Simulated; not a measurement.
# NdSe2, PBEsol: a self-consistent calculation at fixed positions

Program: an electronic-structure code (development build), plane waves with its own PAW datasets. The cell is a known structure type with other elements put in, at an estimated volume. It was generated, and needn't be a real material.

## Input

Lengths are in Å, energies in eV and positions fractional. Keys for the starting density, mixing and convergence are left out.

```yaml
crystal:
  lattice:
    - [0.0, 3.28175624, 3.28175624]
    - [3.28175624, 0.0, 3.28175624]
    - [3.28175624, 3.28175624, 0.0]
  atoms:
    - { symbol: Nd, position: [0.0, 0.0, 0.0], spin: 3, spin_axis: [1.0, 0.0, 0.0] }
    - { symbol: Se, position: [0.25, 0.25, 0.25] }
    - { symbol: Se, position: [0.75, 0.75, 0.75] }
kpoints:
  mp_grid: { grid: [5, 5, 5], shift: [0.0, 0.0, 0.0] }
magnetization:
  noncollinear: true
  spin_orbit: false
  spin_spiral: { q: [0.5, 0.0, 0.0] }
scf:
  occupations: { method: fermi_dirac, width: 0.0123 }
hamiltonian:
  pseudopotentials: { kind: paw }
  xc: pbesol
basis:
  ecutwfc: 420
```

## Result

- Free energy: -18087.8974 eV per cell, -6029.2991 eV per atom (its zero depends on the PAW datasets)
- Energy extrapolated to zero smearing: -18087.8962 eV per cell
- Valence electrons: 46
- k-points at the start of the run: 19
- Spin: spinor wavefunctions

Electrons near each atom are the smooth valence density's integral over a sphere (radii in Å: Nd 1.40, Se 1.40). The spheres may overlap, only waves up to 11 Å⁻¹ are summed, and the values aren't ionic charges. The spin moments are the program's own, under a smooth weight round each atom that overlaps its neighbours', so an atom can show some of a neighbour's spin and they needn't add up to the total. Each is in the spiral's frame at its atom.

| Atom | Electrons | Spin moment (x, y, z), μB |
|---|---|---|
| Nd 1 | 11.64 | 2.69, 0.00, 0.00 |
| Se 2 | 15.13 | -0.04, 0.04, 0.00 |
| Se 3 | 15.13 | -0.04, -0.04, 0.00 |

Long-wave Fourier components of the smooth valence density, as its integral over the cell times exp(-iG·r), in electrons:

| h k l | d, Å | Re | Im |
|---|---|---|---|
| 1 1 1 | 3.789 | 8.39 | 0.00 |
| 0 1 0 | 3.789 | 8.39 | 0.00 |
| 1 0 0 | 3.789 | 8.39 | 0.00 |
| 0 0 1 | 3.789 | 8.39 | 0.00 |
| 0 1 1 | 3.282 | -15.8 | 0.00 |
| 1 0 1 | 3.282 | -15.8 | 0.00 |
| 1 1 0 | 3.282 | -15.8 | 0.00 |
| 1 1 2 | 2.321 | 22.3 | 0.00 |
| 1 -1 0 | 2.321 | 22.3 | 0.00 |
| 0 1 -1 | 2.321 | 22.3 | 0.00 |
| 1 0 -1 | 2.321 | 22.3 | 0.00 |
| 1 2 1 | 2.321 | 22.3 | 0.00 |
| 2 1 1 | 2.321 | 22.3 | 0.00 |
| 0 1 2 | 1.979 | 3.00 | 0.00 |

A later search on this cell and these settings reached a state 2.2 meV per atom lower, so the state above isn't the ground state. An open f shell has many self-consistent states, and a run often ends in a higher one.
